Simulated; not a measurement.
# CrCl2Li, PBE: a self-consistent calculation at fixed positions

Program: an electronic-structure code (development build), plane waves with its own PAW datasets. The cell is a known structure type with other elements put in, at an estimated volume. It was generated, and needn't be a real material.

## Input

Lengths are in Å, energies in eV and positions fractional. Keys for the starting density, mixing and convergence are left out.

```yaml
crystal:
  lattice:
    - [1.808894, 3.133092, 0.0]
    - [-1.808894, 3.133092, 0.0]
    - [0.0, 0.0, 6.301817]
  atoms:
    - { symbol: Cr, position: [0.0, 0.0, 0.0] }
    - { symbol: Cl, position: [0.3333, 0.3334, 0.2247] }
    - { symbol: Cl, position: [0.6667, 0.6666, 0.7753] }
    - { symbol: Li, position: [0.0, 0.0, 0.5] }
kpoints:
  mp_grid: { grid: [6, 6, 3], shift: [0.0, 0.0, 0.0] }
magnetization:
  spin_polarized: false
scf:
  occupations: { method: methfessel_paxton, width: 0.1242 }
  lower_state_search: "off"
hamiltonian:
  pseudopotentials: { kind: paw }
  xc: pbe
basis:
  ecutwfc: 420
```

## Result

- Free energy: -5742.6886 eV per cell, -1435.6722 eV per atom (its zero depends on the PAW datasets)
- Energy extrapolated to zero smearing: -5742.6872 eV per cell
- Valence electrons: 31
- k-points at the start of the run: 34
- Spin: not polarised

Electrons near each atom are the smooth valence density's integral over a sphere (radii in Å: Cr 1.40, Cl 1.28, Li 1.40). The spheres may overlap, only waves up to 11 Å⁻¹ are summed, and the values aren't ionic charges.

| Atom | Electrons |
|---|---|
| Cr 1 | 13.18 |
| Cl 2 | 6.28 |
| Cl 3 | 6.28 |
| Li 4 | 2.48 |

Long-wave Fourier components of the smooth valence density, as its integral over the cell times exp(-iG·r), in electrons:

| h k l | d, Å | Re | Im |
|---|---|---|---|
| 0 0 1 | 6.302 | 12.0 | 0.00 |
| 0 0 2 | 3.151 | 4.41 | 0.00 |
| 0 1 0 | 3.133 | 7.86 | 0.00 |
| 1 0 0 | 3.133 | 7.87 | 0.00 |
| 1 1 0 | 3.133 | 7.87 | 0.00 |
| 0 1 1 | 2.805 | 1.41 | 0.00 |
| 0 1 -1 | 2.805 | 12.2 | 0.00 |
| 1 0 1 | 2.805 | 1.41 | 0.00 |
| 1 0 -1 | 2.805 | 12.2 | 0.00 |
| 1 1 1 | 2.805 | 12.2 | 0.00 |
| 1 1 -1 | 2.805 | 1.41 | 0.00 |
| 0 1 2 | 2.222 | 9.86 | 0.00 |
| 0 1 -2 | 2.222 | 11.7 | 0.00 |
| 1 0 2 | 2.222 | 9.86 | 0.00 |

This state isn't known to be the ground state.
